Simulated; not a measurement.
# Ga2Se4Tl2, a composed functional: a self-consistent calculation at fixed positions

Program: an electronic-structure code (development build), plane waves with its own PAW datasets. The cell is a known structure type with other elements put in, at an estimated volume. It was generated, and needn't be a real material.

## Input

Lengths are in Å, energies in eV and positions fractional. Keys for the starting density, mixing and convergence are left out.

```yaml
crystal:
  lattice:
    - [0.0, 0.0, 6.458268]
    - [3.964803, -3.964803, 3.229134]
    - [3.964803, 3.964803, -3.229134]
  atoms:
    - { symbol: Ga, position: [0.75, 0.5, 0.5] }
    - { symbol: Ga, position: [0.25, 0.5, 0.5] }
    - { symbol: Se, position: [0.67, 0.5, 0.84] }
    - { symbol: Se, position: [0.17, 0.16, 0.5] }
    - { symbol: Se, position: [0.33, 0.5, 0.16] }
    - { symbol: Se, position: [0.83, 0.84, 0.5] }
    - { symbol: Tl, position: [0.25, 0.0, 0.0] }
    - { symbol: Tl, position: [0.75, 0.0, 0.0] }
kpoints:
  mp_grid: { grid: [4, 3, 3], shift: [0.0, 0.5, 0.5] }
magnetization:
  spin_polarized: false
scf:
  occupations: { method: fermi_dirac, width: 0.0523 }
  lower_state_search: "off"
hamiltonian:
  pseudopotentials: { kind: paw }
  xc: { exchange: { slater: 0.18, rpw86: 0.82 }, correlation: lyp }
basis:
  ecutwfc: 420
```

## Result

- Free energy: -52329.4228 eV per cell, -6541.1778 eV per atom (its zero depends on the PAW datasets)
- Energy extrapolated to zero smearing: -52329.4223 eV per cell
- Valence electrons: 116
- k-points at the start of the run: 14
- Spin: not polarised

Electrons near each atom are the smooth valence density's integral over a sphere (radii in Å: Ga 1.40, Se 1.40, Tl 1.40). The spheres may overlap, only waves up to 11 Å⁻¹ are summed, and the values aren't ionic charges.

| Atom | Electrons |
|---|---|
| Ga 1 | 12.05 |
| Ga 2 | 12.05 |
| Se 3 | 15.04 |
| Se 4 | 15.04 |
| Se 5 | 15.04 |
| Se 6 | 15.04 |
| Tl 7 | 11.18 |
| Tl 8 | 11.18 |

Long-wave Fourier components of the smooth valence density, as its integral over the cell times exp(-iG·r), in electrons:

| h k l | d, Å | Re | Im |
|---|---|---|---|
| 0 1 0 | 5.607 | -14.9 | 0.00 |
| 0 0 1 | 5.607 | -14.9 | 0.00 |
| 0 1 1 | 3.965 | 11.0 | 0.00 |
| 0 1 -1 | 3.965 | 11.0 | 0.00 |
| 2 1 -1 | 3.229 | 12.3 | 0.00 |
| 1 2 0 | 3.108 | -33.1 | 0.00 |
| 1 0 1 | 3.108 | -33.1 | 0.00 |
| 1 0 -2 | 3.108 | 33.1 | 0.00 |
| 1 1 1 | 3.108 | 33.1 | 0.00 |
| 1 2 -1 | 3.108 | 33.1 | 0.00 |
| 1 -1 0 | 3.108 | 33.1 | 0.00 |
| 1 -1 -1 | 3.108 | -33.1 | 0.00 |
| 1 1 -2 | 3.108 | -33.1 | 0.00 |
| 0 2 0 | 2.804 | 41.9 | 0.00 |

This state isn't known to be the ground state.
